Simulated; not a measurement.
# Pt2Sn2, a composed functional: a self-consistent calculation at fixed positions

Program: an electronic-structure code (development build), plane waves with its own PAW datasets. The cell matches entry 1537667 of the Crystallography Open Database, at 0.981 times its volume per atom.

## Input

Lengths are in Å, energies in eV and positions fractional. Keys for the starting density, mixing and convergence are left out.

```yaml
crystal:
  lattice:
    - [4.07532782, 0.0, 0.0]
    - [-2.03766391, 3.52934081, 0.0]
    - [0.0, 0.0, 5.4059153]
  atoms:
    - { symbol: Pt, position: [0.0, 0.0, 0.0] }
    - { symbol: Pt, position: [0.0, 0.0, 0.5] }
    - { symbol: Sn, position: [0.3333, 0.6667, 0.25] }
    - { symbol: Sn, position: [0.6666, 0.3333, 0.75] }
kpoints:
  mp_grid: { grid: [5, 5, 4], shift: [0.0, 0.0, 0.0] }
magnetization:
  spin_polarized: false
scf:
  occupations: { method: gaussian, width: 0.2916 }
hamiltonian:
  pseudopotentials: { kind: paw }
  xc: { exchange: { rpw86: 0.47, pbe: 0.53 }, correlation: pbe }
basis:
  ecutwfc: 420
```

## Result

- Free energy: -37216.1762 eV per cell, -9304.0440 eV per atom (its zero depends on the PAW datasets)
- Energy extrapolated to zero smearing: -37216.1472 eV per cell
- Valence electrons: 64
- k-points at the start of the run: 27
- Spin: not polarised

Electrons near each atom are the smooth valence density's integral over a sphere (radii in Å: Pt 1.40, Sn 1.40). The spheres may overlap, only waves up to 11 Å⁻¹ are summed, and the values aren't ionic charges.

| Atom | Electrons |
|---|---|
| Pt 1 | 17.23 |
| Pt 2 | 17.23 |
| Sn 3 | 12.42 |
| Sn 4 | 12.42 |

Long-wave Fourier components of the smooth valence density, as its integral over the cell times exp(-iG·r), in electrons:

| h k l | d, Å | Re | Im |
|---|---|---|---|
| 0 1 0 | 3.529 | 15.6 | 0.00 |
| 1 0 0 | 3.529 | 15.6 | 0.00 |
| 1 -1 0 | 3.529 | 15.6 | 0.00 |
| 0 1 1 | 2.955 | 13.9 | 0.00 |
| 0 1 -1 | 2.955 | -13.9 | 0.00 |
| 1 0 1 | 2.955 | -13.9 | 0.00 |
| 1 0 -1 | 2.955 | 13.9 | 0.00 |
| 1 -1 1 | 2.955 | 13.9 | 0.00 |
| 1 -1 -1 | 2.955 | -13.9 | 0.00 |
| 0 0 2 | 2.703 | 4.81 | 0.00 |
| 0 1 2 | 2.146 | 20.0 | 0.00 |
| 0 1 -2 | 2.146 | 20.0 | 0.00 |
| 1 0 2 | 2.146 | 20.0 | 0.00 |
| 1 0 -2 | 2.146 | 20.0 | 0.00 |

This state isn't known to be the ground state.
